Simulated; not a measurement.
# InN, PBE: a self-consistent calculation at fixed positions

Program: an electronic-structure code (development build), plane waves with its own PAW datasets. The cell is a known structure type with other elements put in, then strained and with its atoms displaced. It was generated, and needn't be a real material.

## Input

Lengths are in Å, energies in eV and positions fractional. Keys for the starting density, mixing and convergence are left out.

```yaml
crystal:
  lattice:
    - [-0.006548, 2.457887, 2.429095]
    - [2.506751, 0.004919, 2.417628]
    - [2.46014, 2.399809, 0.05153]
  atoms:
    - { symbol: In, position: [0.604416, 0.509851, 0.447785] }
    - { symbol: "N", position: [0.98681, 0.916418, 0.001914] }
kpoints:
  mp_grid: { grid: [6, 6, 6], shift: [0.5, 0.0, 0.0] }
magnetization:
  spin_polarized: false
scf:
  occupations: { method: fermi_dirac }
  lower_state_search: "off"
hamiltonian:
  pseudopotentials: { kind: paw }
  xc: pbe
basis:
  ecutwfc: 420
```

## Result

- Free energy: -5980.3631 eV per cell, -2990.1815 eV per atom (its zero depends on the PAW datasets)
- Energy extrapolated to zero smearing: -5980.3622 eV per cell
- Valence electrons: 18
- k-points at the start of the run: 108
- Spin: not polarised

Electrons near each atom are the smooth valence density's integral over a sphere (radii in Å: In 1.40, N 1.02). The spheres may overlap, only waves up to 11 Å⁻¹ are summed, and the values aren't ionic charges.

| Atom | Electrons |
|---|---|
| In 1 | 11.68 |
| N 2 | 4.82 |

Long-wave Fourier components of the smooth valence density, as the integral over the cell of the density times exp(-iG·r), in electrons:

| h k l | d, Å | Re | Im |
|---|---|---|---|
| 1 0 0 | 2.842 | -2.37 | 4.65 |
| 1 1 1 | 2.833 | -3.89 | 4.58 |
| 0 1 0 | 2.823 | -4.25 | 2.10 |
| 0 0 1 | 2.753 | -3.37 | -2.28 |
| 0 1 1 | 2.486 | 8.55 | 3.05 |
| 1 0 1 | 2.425 | 8.55 | -1.78 |
| 1 1 0 | 2.397 | 6.80 | -2.42 |
| 1 -1 0 | 1.755 | 4.62 | -2.84 |
| 1 2 1 | 1.740 | 4.12 | -0.35 |
| 2 1 1 | 1.728 | 3.05 | -2.38 |
| 1 1 2 | 1.717 | 4.96 | 0.56 |
| 1 0 -1 | 1.711 | 3.49 | -2.98 |
| 0 1 -1 | 1.683 | 4.52 | -0.68 |
| 0 2 1 | 1.503 | -2.34 | 0.27 |

This state isn't known to be the ground state.
